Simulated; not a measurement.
# O2Cs2Ti2, a composed functional: a self-consistent calculation at fixed positions

Program: an electronic-structure code (development build), plane waves with its own PAW datasets. The cell is a known structure type with other elements put in, at an estimated volume. It was generated, and needn't be a real material.

## Input

Lengths are in Å, energies in eV and positions fractional. Keys for the starting density, mixing and convergence are left out.

```yaml
crystal:
  lattice:
    - [-5.169915, 0.0, 0.0]
    - [0.0, 0.0, 5.996329]
    - [0.0, 5.203459, 2.998164]
  atoms:
    - { symbol: O, position: [0.75, 0.1337, 0.7342] }
    - { symbol: O, position: [0.25, 0.8679, 0.2658] }
    - { symbol: Cs, position: [0.75, 0.6725, 0.655] }
    - { symbol: Cs, position: [0.25, 0.3275, 0.345] }
    - { symbol: Ti, position: [0.0, 0.0062, 0.0], spin: 1.0 }
    - { symbol: Ti, position: [0.5, 0.0062, 0.0], spin: -1.0 }
kpoints:
  mp_grid: { grid: [4, 4, 4], shift: [0, 0, 0] }
magnetization:
  spin_polarized: true
scf:
  occupations: { method: fermi_dirac }
hamiltonian:
  pseudopotentials: { kind: paw }
  xc: { preset: r2scan0, exx: 0.294 }
basis:
  ecutwfc: 500
```

## Result

- Free energy: -17516.6080 eV per cell, -2919.4347 eV per atom (its zero depends on the PAW datasets)
- Energy extrapolated to zero smearing: -17516.6079 eV per cell
- Valence electrons: 54
- k-points at the start of the run: 24
- Spin: collinear
- Total spin moment of the cell: about 0.0 μB

Electrons near each atom are the smooth valence density's integral over a sphere (radii in Å: O 0.95, Cs 1.40, Ti 1.40). The spheres may overlap, only waves up to 11 Å⁻¹ are summed, and the values aren't ionic charges. The spin moments are the program's own, from other spheres that don't overlap.

| Atom | Electrons | Spin moment, μB |
|---|---|---|
| O 1 | 5.79 | 0.00 |
| O 2 | 5.79 | 0.00 |
| Cs 3 | 6.70 | 0.00 |
| Cs 4 | 6.70 | 0.00 |
| Ti 5 | 11.52 | 0.99 |
| Ti 6 | 11.52 | -0.99 |

Long-wave Fourier components of the smooth valence density, as its integral over the cell times exp(-iG·r), in electrons:

| h k l | d, Å | Re | Im |
|---|---|---|---|
| 0 0 1 | 5.204 | 12.0 | 0.00 |
| 0 1 0 | 5.196 | 21.8 | -0.83 |
| 0 1 1 | 5.196 | 21.8 | -0.83 |
| 1 0 1 | 3.667 | -17.0 | 0.00 |
| 1 0 -1 | 3.667 | 17.0 | 0.00 |
| 1 1 1 | 3.665 | -0.16 | 0.02 |
| 1 -1 -1 | 3.665 | 0.16 | 0.02 |
| 1 1 0 | 3.665 | 0.16 | -0.02 |
| 1 -1 0 | 3.665 | -0.16 | -0.02 |
| 0 1 2 | 3.003 | 13.3 | -0.55 |
| 0 1 -1 | 3.003 | 13.3 | -0.55 |
| 0 2 1 | 2.998 | 29.6 | -1.22 |
| 0 0 2 | 2.602 | 3.67 | 0.00 |
| 0 2 0 | 2.598 | 9.74 | -1.00 |

This state isn't known to be the ground state. A hybrid can settle in a wrong state on a partly filled d or f shell, so these values are doubtful.
